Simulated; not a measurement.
# Ti2Rb4Cl12, PBE +U: a self-consistent calculation at fixed positions

Program: an electronic-structure code (development build), plane waves with its own PAW datasets. The cell is a slab in vacuum. It was generated, and needn't be a real material.

## Input

Lengths are in Å, energies in eV and positions fractional. Keys for the starting density, mixing and convergence are left out.

```yaml
crystal:
  lattice:
    - [7.168924, 0.0, 0.0]
    - [3.567391, -6.178525, 0.0]
    - [0.0, 0.0, 25.8374955]
  atoms:
    - { symbol: Ti, position: [0.150539, 0.192372, 0.38784394], spin: 1.0 }
    - { symbol: Ti, position: [0.453113, 0.496681, 0.60691438], spin: 1.0 }
    - { symbol: Rb, position: [0.493004, 0.490928, 0.44451292] }
    - { symbol: Rb, position: [0.82822, 0.811597, 0.67102075] }
    - { symbol: Rb, position: [0.85731, 0.812675, 0.32897926] }
    - { symbol: Rb, position: [0.154893, 0.192024, 0.56170928] }
    - { symbol: Cl, position: [0.989182, 0.499534, 0.44910025] }
    - { symbol: Cl, position: [0.330386, 0.781973, 0.66918104] }
    - { symbol: Cl, position: [0.307962, 0.321408, 0.33363421] }
    - { symbol: Cl, position: [0.621279, 0.631984, 0.56323275] }
    - { symbol: Cl, position: [0.307776, 0.841042, 0.32941581] }
    - { symbol: Cl, position: [0.659081, 0.202243, 0.5558063] }
    - { symbol: Cl, position: [0.9855, 0.002149, 0.43509063] }
    - { symbol: Cl, position: [0.351977, 0.302861, 0.65958472] }
    - { symbol: Cl, position: [0.552914, 0.950548, 0.44362488] }
    - { symbol: Cl, position: [0.755146, 0.372065, 0.66613408] }
    - { symbol: Cl, position: [0.826497, 0.348972, 0.3310984] }
    - { symbol: Cl, position: [0.15853, 0.668738, 0.55185938] }
kpoints:
  mp_grid: { grid: [3, 3, 1], shift: [0.0, 0.0, 0.0] }
magnetization:
  spin_polarized: true
scf:
  occupations: { method: gaussian, width: 0.2197 }
hamiltonian:
  pseudopotentials: { kind: paw }
  xc: pbe
  hubbard:
    sites: [{ species: Ti, l: d, u_eff: 1.07 }]
    projectors: all-electron-ortho-atomic
efield:
  axis: 3
  dipole_correction: true
basis:
  ecutwfc: 420
```

## Result

- Free energy: -31051.1731 eV per cell, -1725.0652 eV per atom (its zero depends on the PAW datasets)
- Energy extrapolated to zero smearing: -31051.1724 eV per cell
- Valence electrons: 144
- k-points at the start of the run: 5
- Spin: collinear, with every site's spin moment under 0.01 μB

Electrons near each atom are the smooth valence density's integral over a sphere (radii in Å: Ti 1.40, Rb 1.40, Cl 1.28). The spheres may overlap, only waves up to 11 Å⁻¹ are summed, and the values aren't ionic charges.

| Atom | Electrons |
|---|---|
| Ti 1 | 10.56 |
| Ti 2 | 11.22 |
| Rb 3 | 7.44 |
| Rb 4 | 7.42 |
| Rb 5 | 7.43 |
| Rb 6 | 7.44 |
| Cl 7 | 6.16 |
| Cl 8 | 6.22 |
| Cl 9 | 6.22 |
| Cl 10 | 6.30 |
| Cl 11 | 6.16 |
| Cl 12 | 6.26 |
| Cl 13 | 6.17 |
| Cl 14 | 6.25 |
| Cl 15 | 6.13 |
| Cl 16 | 6.23 |
| Cl 17 | 6.16 |
| Cl 18 | 6.24 |

Long-wave Fourier components of the smooth valence density, as its integral over the cell times exp(-iG·r), in electrons:

| h k l | d, Å | Re | Im |
|---|---|---|---|
| 0 0 1 | 25.837 | -103 | -0.26 |
| 0 0 2 | 12.919 | 17.9 | -0.74 |
| 0 0 3 | 8.613 | 39.7 | 2.19 |
| 0 0 4 | 6.459 | -36.8 | -2.18 |
| 1 0 0 | 6.208 | -5.14 | -8.55 |
| 1 1 0 | 6.194 | 7.49 | -4.09 |
| 0 1 0 | 6.178 | -13.0 | -7.38 |
| 1 0 1 | 6.037 | 0.18 | -7.87 |
| 1 0 -1 | 6.037 | 8.92 | 22.1 |
| 1 1 1 | 6.023 | -13.7 | 14.7 |
| 1 1 -1 | 6.023 | 1.12 | -7.94 |
| 0 1 1 | 6.009 | 5.10 | -4.15 |
| 0 1 -1 | 6.009 | 15.9 | 18.9 |
| 1 0 2 | 5.596 | 1.84 | 17.2 |

This state isn't known to be the ground state.
